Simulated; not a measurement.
# Sb3Rh3Mn3SrSe, PBE: a self-consistent calculation at fixed positions

Program: an electronic-structure code (development build), plane waves with its own PAW datasets. The cell is a stack of two films. It was generated, and needn't be a real material.

## Input

Lengths are in Å, energies in eV and positions fractional. Keys for the starting density, mixing and convergence are left out.

```yaml
crystal:
  lattice:
    - [4.42743, 0.012101, 0.006443]
    - [2.224195, 3.847578, 0.004039]
    - [0.021849, 0.0032, 15.079269]
  atoms:
    - { symbol: Sb, position: [0.942017, 0.563189, 0.21481] }
    - { symbol: Sb, position: [0.236587, 0.957146, 0.443058] }
    - { symbol: Sb, position: [0.51739, 0.247962, 0.652233] }
    - { symbol: Rh, position: [0.001179, 0.527508, 0.028726] }
    - { symbol: Rh, position: [0.232407, 0.937044, 0.275581] }
    - { symbol: Rh, position: [0.691036, 0.194916, 0.507891] }
    - { symbol: Mn, position: [0.296847, 0.829411, 0.095416] }
    - { symbol: Mn, position: [0.544045, 0.242137, 0.337323] }
    - { symbol: Mn, position: [0.943856, 0.515069, 0.569109] }
    - { symbol: Sr, position: [0.539562, 0.608725, 0.911619] }
    - { symbol: Se, position: [0.916192, 0.879762, 0.811879] }
kpoints:
  mp_grid: { grid: [5, 5, 2], shift: [0.5, 0.5, 0.0] }
magnetization:
  spin_polarized: false
scf:
  occupations: { method: fermi_dirac }
  lower_state_search: "off"
hamiltonian:
  pseudopotentials: { kind: paw }
  xc: pbe
basis:
  ecutwfc: 420
```

## Result

- Free energy: -59366.2948 eV per cell, -5396.9359 eV per atom (its zero depends on the PAW datasets)
- Energy extrapolated to zero smearing: -59365.8998 eV per cell
- Valence electrons: 167
- k-points at the start of the run: 26
- Spin: not polarised

Electrons near each atom are the smooth valence density's integral over a sphere (radii in Å: Sb 1.40, Rh 1.40, Mn 1.40, Sr 1.40, Se 1.40). The spheres may overlap, only waves up to 11 Å⁻¹ are summed, and the values aren't ionic charges.

| Atom | Electrons |
|---|---|
| Sb 1 | 13.10 |
| Sb 2 | 13.34 |
| Sb 3 | 13.26 |
| Rh 4 | 16.12 |
| Rh 5 | 16.40 |
| Rh 6 | 16.77 |
| Mn 7 | 14.12 |
| Mn 8 | 14.25 |
| Mn 9 | 14.36 |
| Sr 10 | 8.22 |
| Se 11 | 14.98 |

Long-wave Fourier components of the smooth valence density, as its integral over the cell times exp(-iG·r), in electrons:

| h k l | d, Å | Re | Im |
|---|---|---|---|
| 0 0 1 | 15.079 | -16.6 | -21.1 |
| 0 0 2 | 7.540 | 9.75 | -4.93 |
| 0 0 3 | 5.026 | -3.63 | 10.1 |
| 1 1 0 | 3.845 | 3.98 | 7.73 |
| 0 1 0 | 3.841 | 3.11 | 3.46 |
| 1 0 0 | 3.827 | 11.2 | -2.66 |
| 0 0 4 | 3.770 | 11.0 | -30.2 |
| 1 1 1 | 3.728 | -33.2 | -10.6 |
| 1 1 -1 | 3.724 | 15.6 | -10.3 |
| 0 1 1 | 3.723 | -10.6 | 31.6 |
| 0 1 -1 | 3.722 | -19.9 | 42.8 |
| 1 0 1 | 3.711 | -9.28 | -9.66 |
| 1 0 -1 | 3.707 | 41.5 | -11.9 |
| 1 1 2 | 3.429 | -5.84 | 8.42 |

This state isn't known to be the ground state.
